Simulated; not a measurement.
# F6NaBiCs2, HSE06: a self-consistent calculation at fixed positions

Program: an electronic-structure code (development build), plane waves with its own PAW datasets. The cell is strained, with displaced atoms. It was generated, and needn't be a real material.

## Input

Lengths are in Å, energies in eV and positions fractional. Keys for the starting density, mixing and convergence are left out.

```yaml
crystal:
  lattice:
    - [-0.072101, 4.556453, 4.632099]
    - [4.595873, -0.067468, 4.627465]
    - [4.590124, 4.54607, -0.061719]
  atoms:
    - { symbol: F, position: [0.765829, 0.235111, 0.206464] }
    - { symbol: F, position: [0.265268, 0.752122, 0.226168] }
    - { symbol: F, position: [0.250481, 0.79382, 0.744119] }
    - { symbol: F, position: [0.717945, 0.247457, 0.771262] }
    - { symbol: F, position: [0.256248, 0.254566, 0.733142] }
    - { symbol: F, position: [0.772589, 0.792378, 0.259631] }
    - { symbol: Na, position: [0.493088, 0.50961, 0.445907] }
    - { symbol: Bi, position: [0.964773, 0.044426, 0.027158] }
    - { symbol: Cs, position: [0.203206, 0.255412, 0.257316] }
    - { symbol: Cs, position: [0.733305, 0.762052, 0.769956] }
kpoints:
  mp_grid: { grid: [2, 2, 2], shift: [0, 0, 0] }
magnetization:
  spin_polarized: false
scf:
  occupations: { method: fermi_dirac }
hamiltonian:
  pseudopotentials: { kind: paw }
  xc: hse06
basis:
  ecutwfc: 420
```

## Result

The hybrid ran on the mesh above. Its free energy and density were then corrected to a 4×4×4 mesh, by adding the change that a PBE run showed between the two meshes.

- Free energy: -30093.3978 eV per cell, -3009.3398 eV per atom (its zero depends on the PAW datasets)
- Valence electrons: 84
- k-points at the start of the run: 8
- Spin: not polarised

Electrons near each atom are the smooth valence density's integral over a sphere (radii in Å: F 0.96, Na 1.40, Bi 1.40, Cs 1.40). The spheres may overlap, only waves up to 11 Å⁻¹ are summed, and the values aren't ionic charges.

| Atom | Electrons |
|---|---|
| F 1 | 7.00 |
| F 2 | 6.74 |
| F 3 | 6.71 |
| F 4 | 6.71 |
| F 5 | 6.72 |
| F 6 | 6.76 |
| Na 7 | 8.37 |
| Bi 8 | 13.43 |
| Cs 9 | 6.70 |
| Cs 10 | 6.70 |

Long-wave Fourier components of the smooth valence density, as its integral over the cell times exp(-iG·r), in electrons:

| h k l | d, Å | Re | Im |
|---|---|---|---|
| 1 0 0 | 5.373 | 3.91 | 1.84 |
| 0 1 0 | 5.367 | 7.74 | -2.99 |
| 0 0 1 | 5.356 | 6.78 | -3.98 |
| 1 1 1 | 5.263 | 8.21 | -5.71 |
| 1 1 0 | 4.660 | 20.8 | -0.47 |
| 0 1 1 | 4.628 | 19.6 | -3.23 |
| 1 0 1 | 4.584 | 19.9 | 1.84 |
| 1 0 -1 | 3.308 | 9.81 | 7.37 |
| 0 1 -1 | 3.289 | 10.2 | -4.21 |
| 1 -1 0 | 3.285 | 9.99 | 6.15 |
| 1 2 1 | 3.260 | 12.0 | 3.18 |
| 2 1 1 | 3.248 | 10.8 | 5.68 |
| 1 1 2 | 3.230 | 8.58 | -3.85 |
| 1 1 -1 | 2.821 | 3.81 | 3.55 |

This state isn't known to be the ground state.
